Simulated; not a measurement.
# O3PbTi, PBE: a self-consistent calculation at fixed positions

Program: an electronic-structure code (development build), plane waves with its own PAW datasets. The cell is strained, with displaced atoms. It was generated, and needn't be a real material.

## Input

Lengths are in Å, energies in eV and positions fractional. Keys for the starting density, mixing and convergence are left out.

```yaml
crystal:
  lattice:
    - [3.93432885, -0.00851504, -0.0100419]
    - [-0.00851504, 3.99112786, 0.03347499]
    - [-0.01063584, 0.03545491, 4.2193481]
  atoms:
    - { symbol: O, position: [0.50330566, 0.00883248, 0.6002652] }
    - { symbol: O, position: [0.9925746, 0.48186694, 0.61043124] }
    - { symbol: O, position: [0.51158947, 0.49329537, 0.12698815] }
    - { symbol: Pb, position: [0.98834741, 0.01324219, 0.02182912] }
    - { symbol: Ti, position: [0.51155585, 0.48781231, 0.53313569] }
kpoints:
  mp_grid: { grid: [5, 5, 4], shift: [0.5, 0.0, 0.0] }
magnetization:
  spin_polarized: false
scf:
  occupations: { method: fermi_dirac, width: 0.0227 }
  lower_state_search: "off"
hamiltonian:
  pseudopotentials: { kind: paw }
  xc: pbe
basis:
  ecutwfc: 420
```

## Result

- Free energy: -16112.3037 eV per cell, -3222.4607 eV per atom (its zero depends on the PAW datasets)
- Energy extrapolated to zero smearing: -16112.3037 eV per cell
- Valence electrons: 44
- k-points at the start of the run: 51
- Spin: not polarised

Electrons near each atom are the smooth valence density's integral over a sphere (radii in Å: O 0.95, Pb 1.40, Ti 1.40). The spheres may overlap, only waves up to 11 Å⁻¹ are summed, and the values aren't ionic charges.

| Atom | Electrons |
|---|---|
| O 1 | 5.67 |
| O 2 | 5.69 |
| O 3 | 5.72 |
| Pb 4 | 11.77 |
| Ti 5 | 12.14 |

Long-wave Fourier components of the smooth valence density, as the integral over the cell of the density times exp(-iG·r), in electrons:

| h k l | d, Å | Re | Im |
|---|---|---|---|
| 0 0 1 | 4.219 | -3.71 | 3.17 |
| 0 1 0 | 3.991 | -4.33 | -2.54 |
| 1 0 0 | 3.934 | -4.35 | 2.03 |
| 0 1 1 | 2.924 | 11.1 | 0.95 |
| 1 0 -1 | 2.885 | 11.0 | -0.96 |
| 0 1 -1 | 2.875 | 10.2 | -0.12 |
| 1 0 1 | 2.870 | 10.9 | 0.95 |
| 1 -1 0 | 2.808 | 9.24 | -0.33 |
| 1 1 0 | 2.796 | 9.44 | -0.53 |
| 1 -1 -1 | 2.354 | 8.29 | 8.12 |
| 1 1 1 | 2.339 | 8.24 | -6.65 |
| 1 1 -1 | 2.322 | 7.92 | 6.74 |
| 1 -1 1 | 2.321 | 7.98 | -5.38 |
| 0 0 2 | 2.109 | 10.7 | -12.9 |

This state isn't known to be the ground state.
